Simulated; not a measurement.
# IrSn, a composed functional: a self-consistent calculation at fixed positions

Program: an electronic-structure code (development build), plane waves with its own PAW datasets. The cell is a known structure type with other elements put in, at an estimated volume. It was generated, and needn't be a real material.

## Input

Lengths are in Å, energies in eV and positions fractional. Keys for the starting density, mixing and convergence are left out.

```yaml
crystal:
  lattice:
    - [3.197169, 0.0, 0.0]
    - [0.0, 3.197169, 0.0]
    - [0.0, 0.0, 3.197169]
  atoms:
    - { symbol: Ir, position: [0.5, 0.5, 0.5] }
    - { symbol: Sn, position: [0.0, 0.0, 0.0] }
kpoints:
  mp_grid: { grid: [6, 6, 6], shift: [0.5, 0.5, 0.5] }
magnetization:
  spin_polarized: false
scf:
  occupations: { method: fermi_dirac }
  lower_state_search: "off"
hamiltonian:
  pseudopotentials: { kind: paw }
  xc: { exchange: slater, correlation: vwn5 }
basis:
  ecutwfc: 420
```

## Result

- Free energy: -17544.1692 eV per cell, -8772.0846 eV per atom (its zero depends on the PAW datasets)
- Energy extrapolated to zero smearing: -17544.1299 eV per cell
- Valence electrons: 31
- k-points at the start of the run: 10
- Spin: not polarised

Electrons near each atom are the smooth valence density's integral over a sphere (radii in Å: Ir 1.40, Sn 1.40). The spheres may overlap, only waves up to 11 Å⁻¹ are summed, and the values aren't ionic charges.

| Atom | Electrons |
|---|---|
| Ir 1 | 16.12 |
| Sn 2 | 12.58 |

Long-wave Fourier components of the smooth valence density, as the integral over the cell of the density times exp(-iG·r), in electrons:

| h k l | d, Å | Re | Im |
|---|---|---|---|
| 0 0 1 | 3.197 | -2.03 | 0.00 |
| 0 1 0 | 3.197 | -2.03 | 0.00 |
| 1 0 0 | 3.197 | -2.03 | 0.00 |
| 0 1 1 | 2.261 | 13.1 | 0.00 |
| 0 1 -1 | 2.261 | 13.1 | 0.00 |
| 1 0 1 | 2.261 | 13.1 | 0.00 |
| 1 0 -1 | 2.261 | 13.1 | 0.00 |
| 1 1 0 | 2.261 | 13.1 | 0.00 |
| 1 -1 0 | 2.261 | 13.1 | 0.00 |
| 1 1 1 | 1.846 | -0.17 | 0.00 |
| 1 1 -1 | 1.846 | -0.17 | 0.00 |
| 1 -1 1 | 1.846 | -0.17 | 0.00 |
| 1 -1 -1 | 1.846 | -0.17 | 0.00 |
| 0 0 2 | 1.599 | 7.13 | 0.00 |

This state isn't known to be the ground state.
